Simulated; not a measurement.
# Rh3Cr3As3, PBE: a self-consistent calculation at fixed positions

Program: an electronic-structure code (development build), plane waves with its own PAW datasets. The cell is a slab in vacuum. It was generated, and needn't be a real material.

## Input

Lengths are in Å, energies in eV and positions fractional. Keys for the starting density, mixing and convergence are left out.

```yaml
crystal:
  lattice:
    - [6.619818, 0.0, 0.0]
    - [-3.218265, 5.564259, 0.0]
    - [0.0, 0.0, 12.657241]
  atoms:
    - { symbol: Rh, position: [0.282914, 0.989291, 0.216878] }
    - { symbol: Rh, position: [0.736457, 0.749007, 0.227308] }
    - { symbol: Rh, position: [0.99546, 0.223862, 0.2155] }
    - { symbol: Cr, position: [0.62101, 0.994476, 0.076809] }
    - { symbol: Cr, position: [0.414872, 0.420746, 0.096301] }
    - { symbol: Cr, position: [0.018106, 0.596577, 0.070733] }
    - { symbol: As, position: [0.993456, 0.98225, 0.060988] }
    - { symbol: As, position: [0.349432, 0.693206, 0.21865] }
    - { symbol: As, position: [0.663306, 0.339566, 0.232901] }
kpoints:
  mp_grid: { grid: [3, 3, 1], shift: [0.5, 0.5, 0.0] }
magnetization:
  spin_polarized: false
scf:
  occupations: { method: fermi_dirac }
  lower_state_search: "off"
hamiltonian:
  pseudopotentials: { kind: paw }
  xc: pbe
basis:
  ecutwfc: 420
```

## Result

- Free energy: -43900.9827 eV per cell, -4877.8870 eV per atom (its zero depends on the PAW datasets)
- Energy extrapolated to zero smearing: -43900.5992 eV per cell
- Valence electrons: 138
- k-points at the start of the run: 5
- Spin: not polarised

Electrons near each atom are the smooth valence density's integral over a sphere (radii in Å: Rh 1.40, Cr 1.40, As 1.40). The spheres may overlap, only waves up to 11 Å⁻¹ are summed, and the values aren't ionic charges.

| Atom | Electrons |
|---|---|
| Rh 1 | 16.43 |
| Rh 2 | 16.28 |
| Rh 3 | 16.13 |
| Cr 4 | 12.99 |
| Cr 5 | 13.00 |
| Cr 6 | 12.85 |
| As 7 | 14.11 |
| As 8 | 14.54 |
| As 9 | 14.15 |

Long-wave Fourier components of the smooth valence density, as its integral over the cell times exp(-iG·r), in electrons:

| h k l | d, Å | Re | Im |
|---|---|---|---|
| 0 0 1 | 12.657 | 62.7 | -103 |
| 0 0 2 | 6.329 | -38.7 | -66.2 |
| 1 0 0 | 5.730 | 1.86 | 2.60 |
| 1 -1 0 | 5.648 | 5.60 | 3.24 |
| 0 1 0 | 5.564 | 9.95 | 5.42 |
| 1 0 1 | 5.220 | 8.18 | 3.99 |
| 1 0 -1 | 5.220 | 5.19 | -4.15 |
| 1 -1 1 | 5.158 | 6.51 | 0.57 |
| 1 -1 -1 | 5.158 | 2.56 | 5.92 |
| 0 1 1 | 5.094 | 9.52 | -1.57 |
| 0 1 -1 | 5.094 | 4.03 | 8.67 |
| 1 0 2 | 4.248 | 9.32 | -1.71 |
| 1 0 -2 | 4.248 | 14.4 | 1.18 |
| 0 0 3 | 4.219 | -26.1 | 10.8 |

This state isn't known to be the ground state.
